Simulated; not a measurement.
# PdF6Cs2, a composed functional: a self-consistent calculation at fixed positions

Program: an electronic-structure code (development build), plane waves with its own PAW datasets. The cell is a known structure type with other elements put in, at an estimated volume. It was generated, and needn't be a real material.

## Input

Lengths are in Å, energies in eV and positions fractional. Keys for the starting density, mixing and convergence are left out.

```yaml
crystal:
  lattice:
    - [0.0, 4.280477, 4.280477]
    - [4.280477, 0.0, 4.280477]
    - [4.280477, 4.280477, 0.0]
  atoms:
    - { symbol: Pd, position: [0.0, 0.0, 0.0] }
    - { symbol: F, position: [0.79, 0.21, 0.21] }
    - { symbol: F, position: [0.21, 0.79, 0.21] }
    - { symbol: F, position: [0.21, 0.79, 0.79] }
    - { symbol: F, position: [0.79, 0.21, 0.79] }
    - { symbol: F, position: [0.21, 0.21, 0.79] }
    - { symbol: F, position: [0.79, 0.79, 0.21] }
    - { symbol: Cs, position: [0.25, 0.25, 0.25] }
    - { symbol: Cs, position: [0.75, 0.75, 0.75] }
kpoints:
  mp_grid: { grid: [2, 2, 2], shift: [0, 0, 0] }
magnetization:
  spin_polarized: false
scf:
  occupations: { method: gaussian, width: 0.2751 }
hamiltonian:
  pseudopotentials: { kind: paw }
  xc:
    exchange: pbe
    correlation: pbe
    exx: { coeff: 0.208, omega: 0.146 }
basis:
  ecutwfc: 420
```

## Result

The hybrid ran on the mesh above. Its free energy and density were then corrected to a 4×4×4 mesh, by adding the change that a PBE run showed between the two meshes.

- Free energy: -23174.9383 eV per cell, -2574.9931 eV per atom (its zero depends on the PAW datasets)
- Valence electrons: 78
- k-points at the start of the run: 3
- Spin: not polarised

Electrons near each atom are the smooth valence density's integral over a sphere (radii in Å: Pd 1.40, F 0.96, Cs 1.40). The spheres may overlap, only waves up to 11 Å⁻¹ are summed, and the values aren't ionic charges.

| Atom | Electrons |
|---|---|
| Pd 1 | 19.66 |
| F 2 | 6.81 |
| F 3 | 6.81 |
| F 4 | 6.81 |
| F 5 | 6.81 |
| F 6 | 6.81 |
| F 7 | 6.81 |
| Cs 8 | 6.72 |
| Cs 9 | 6.72 |

Long-wave Fourier components of the smooth valence density, as its integral over the cell times exp(-iG·r), in electrons:

| h k l | d, Å | Re | Im |
|---|---|---|---|
| 0 0 1 | 4.943 | 24.3 | 0.00 |
| 0 1 0 | 4.943 | 24.3 | 0.00 |
| 1 0 0 | 4.943 | 24.3 | 0.00 |
| 1 1 1 | 4.943 | 24.3 | 0.00 |
| 0 1 1 | 4.280 | 17.9 | 0.00 |
| 1 0 1 | 4.280 | 17.9 | 0.00 |
| 1 1 0 | 4.280 | 17.9 | 0.00 |
| 0 1 -1 | 3.027 | 9.15 | 0.00 |
| 1 0 -1 | 3.027 | 9.15 | 0.00 |
| 1 1 2 | 3.027 | 9.15 | 0.00 |
| 1 -1 0 | 3.027 | 9.15 | 0.00 |
| 1 2 1 | 3.027 | 9.15 | 0.00 |
| 2 1 1 | 3.027 | 9.15 | 0.00 |
| 0 1 2 | 2.581 | 8.06 | 0.00 |

This state isn't known to be the ground state.
